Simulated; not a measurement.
# K4Ag2Sb2, PBE with spin-orbit coupling: a self-consistent calculation at fixed positions

Program: an electronic-structure code (development build), plane waves with its own PAW datasets. The cell matches entry 7209345 of the Crystallography Open Database, at 1.020 times its volume per atom.

## Input

Lengths are in Å, energies in eV and positions fractional. Keys for the starting density, mixing and convergence are left out.

```yaml
crystal:
  lattice:
    - [5.253763, 4.17181, 0.0]
    - [5.253763, -4.17181, 0.0]
    - [0.0, 0.0, -6.32062]
  atoms:
    - { symbol: K, position: [0.6822, 0.9744, 0.76] }
    - { symbol: K, position: [0.3178, 0.0256, 0.26] }
    - { symbol: K, position: [0.9744, 0.6822, 0.24] }
    - { symbol: K, position: [0.0256, 0.3178, 0.74] }
    - { symbol: Ag, position: [0.5023, 0.5023, 0.0] }
    - { symbol: Ag, position: [0.4977, 0.4977, 0.5] }
    - { symbol: Sb, position: [0.237, 0.763, 0.75] }
    - { symbol: Sb, position: [0.763, 0.237, 0.25] }
kpoints:
  mp_grid: { grid: [3, 3, 3], shift: [0.0, 0.0, 0.5] }
magnetization:
  noncollinear: true
  spin_orbit: true
scf:
  occupations: { method: fermi_dirac }
hamiltonian:
  pseudopotentials: { kind: paw_fr }
  xc: pbe
basis:
  ecutwfc: 420
```

## Result

- Free energy: -34314.1836 eV per cell, -4289.2729 eV per atom (its zero depends on the PAW datasets)
- Energy extrapolated to zero smearing: -34314.1834 eV per cell
- Valence electrons: 104
- k-points at the start of the run: 8
- Spin: spinor wavefunctions, with every site's spin moment under 0.01 μB

Electrons near each atom are the smooth valence density's integral over a sphere (radii in Å: K 1.40, Ag 1.40, Sb 1.40). The spheres may overlap, only waves up to 11 Å⁻¹ are summed, and the values aren't ionic charges.

| Atom | Electrons |
|---|---|
| K 1 | 7.83 |
| K 2 | 7.83 |
| K 3 | 7.83 |
| K 4 | 7.83 |
| Ag 5 | 18.04 |
| Ag 6 | 18.04 |
| Sb 7 | 13.17 |
| Sb 8 | 13.17 |

Long-wave Fourier components of the smooth valence density, as the integral over the cell of the density times exp(-iG·r), in electrons:

| h k l | d, Å | Re | Im |
|---|---|---|---|
| 0 1 0 | 6.534 | -23.7 | 0.00 |
| 1 0 0 | 6.534 | -23.7 | 0.00 |
| 1 1 0 | 5.254 | 42.3 | 0.00 |
| 0 1 1 | 4.543 | -13.5 | 1.35 |
| 0 1 -1 | 4.543 | 13.5 | 1.35 |
| 1 0 1 | 4.543 | 13.5 | 1.35 |
| 1 0 -1 | 4.543 | -13.5 | 1.35 |
| 1 -1 0 | 4.172 | 1.41 | 0.00 |
| 1 1 1 | 4.040 | 0.00 | 0.44 |
| 1 1 -1 | 4.040 | 0.00 | 0.44 |
| 1 -1 1 | 3.482 | -18.5 | 0.00 |
| 1 -1 -1 | 3.482 | 18.5 | 0.00 |
| 0 2 0 | 3.267 | 11.2 | 0.00 |
| 2 0 0 | 3.267 | 11.2 | 0.00 |

This state isn't known to be the ground state.
